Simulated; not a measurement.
# Ti2O4, PBE with spin-orbit coupling: a self-consistent calculation at fixed positions

Program: an electronic-structure code (development build), plane waves with its own PAW datasets. The cell matches entry 1530151 of the Crystallography Open Database, at 1.000 times its volume per atom.

## Input

Lengths are in Å, energies in eV and positions fractional. Keys for the starting density, mixing and convergence are left out.

```yaml
crystal:
  lattice:
    - [-1.89, 1.89, 4.755]
    - [1.89, -1.89, 4.755]
    - [1.89, 1.89, -4.755]
  atoms:
    - { symbol: Ti, position: [0.0, 0.0, 0.0], spin: 1, spin_axis: [0.34649, 0.34649, -0.87172] }
    - { symbol: Ti, position: [0.75, 0.25, 0.5], spin: 1, spin_axis: [0.34649, 0.34649, -0.87172] }
    - { symbol: O, position: [0.1775, 0.1775, 0.0] }
    - { symbol: O, position: [0.9275, 0.4275, 0.5] }
    - { symbol: O, position: [0.5725, 0.0725, 0.5] }
    - { symbol: O, position: [0.8225, 0.8225, 0.0] }
kpoints:
  mp_grid: { grid: [5, 5, 7], shift: [0.0, 0.0, 0.0] }
magnetization:
  noncollinear: true
  spin_orbit: true
scf:
  occupations: { method: cold, width: 0.1648 }
hamiltonian:
  pseudopotentials: { kind: paw_fr }
  xc: pbe
basis:
  ecutwfc: 420
```

## Result

- Free energy: -7272.9771 eV per cell, -1212.1629 eV per atom (its zero depends on the PAW datasets)
- Energy extrapolated to zero smearing: -7272.9771 eV per cell
- Valence electrons: 48
- k-points at the start of the run: 54
- Spin: spinor wavefunctions, with every site's spin moment under 0.01 μB

Electrons near each atom are the smooth valence density's integral over a sphere (radii in Å: Ti 1.40, O 0.95). The spheres may overlap, only waves up to 11 Å⁻¹ are summed, and the values aren't ionic charges.

| Atom | Electrons |
|---|---|
| Ti 1 | 13.05 |
| Ti 2 | 13.05 |
| O 3 | 5.91 |
| O 4 | 5.91 |
| O 5 | 5.91 |
| O 6 | 5.91 |

Long-wave Fourier components of the smooth valence density, as its integral over the cell times exp(-iG·r), in electrons:

| h k l | d, Å | Re | Im |
|---|---|---|---|
| 1 0 -1 | 3.513 | 12.3 | -12.3 |
| 0 1 0 | 3.513 | 12.3 | -12.3 |
| 0 1 -1 | 3.513 | 12.3 | 12.3 |
| 1 0 0 | 3.513 | 12.3 | 12.3 |
| 2 1 -2 | 2.429 | -1.59 | -1.59 |
| 1 2 -2 | 2.429 | -1.59 | 1.59 |
| 1 2 -1 | 2.429 | -1.59 | -1.59 |
| 2 1 -1 | 2.429 | -1.59 | 1.59 |
| 2 2 -2 | 2.377 | 7.82 | 0.00 |
| 2 0 -1 | 2.330 | 2.50 | 0.00 |
| 0 2 -1 | 2.330 | 2.50 | 0.00 |
| 1 1 0 | 2.330 | 2.50 | 0.00 |
| 1 1 -2 | 2.330 | 2.50 | 0.00 |
| 1 -1 1 | 1.890 | 20.5 | 0.00 |

This state isn't known to be the ground state.
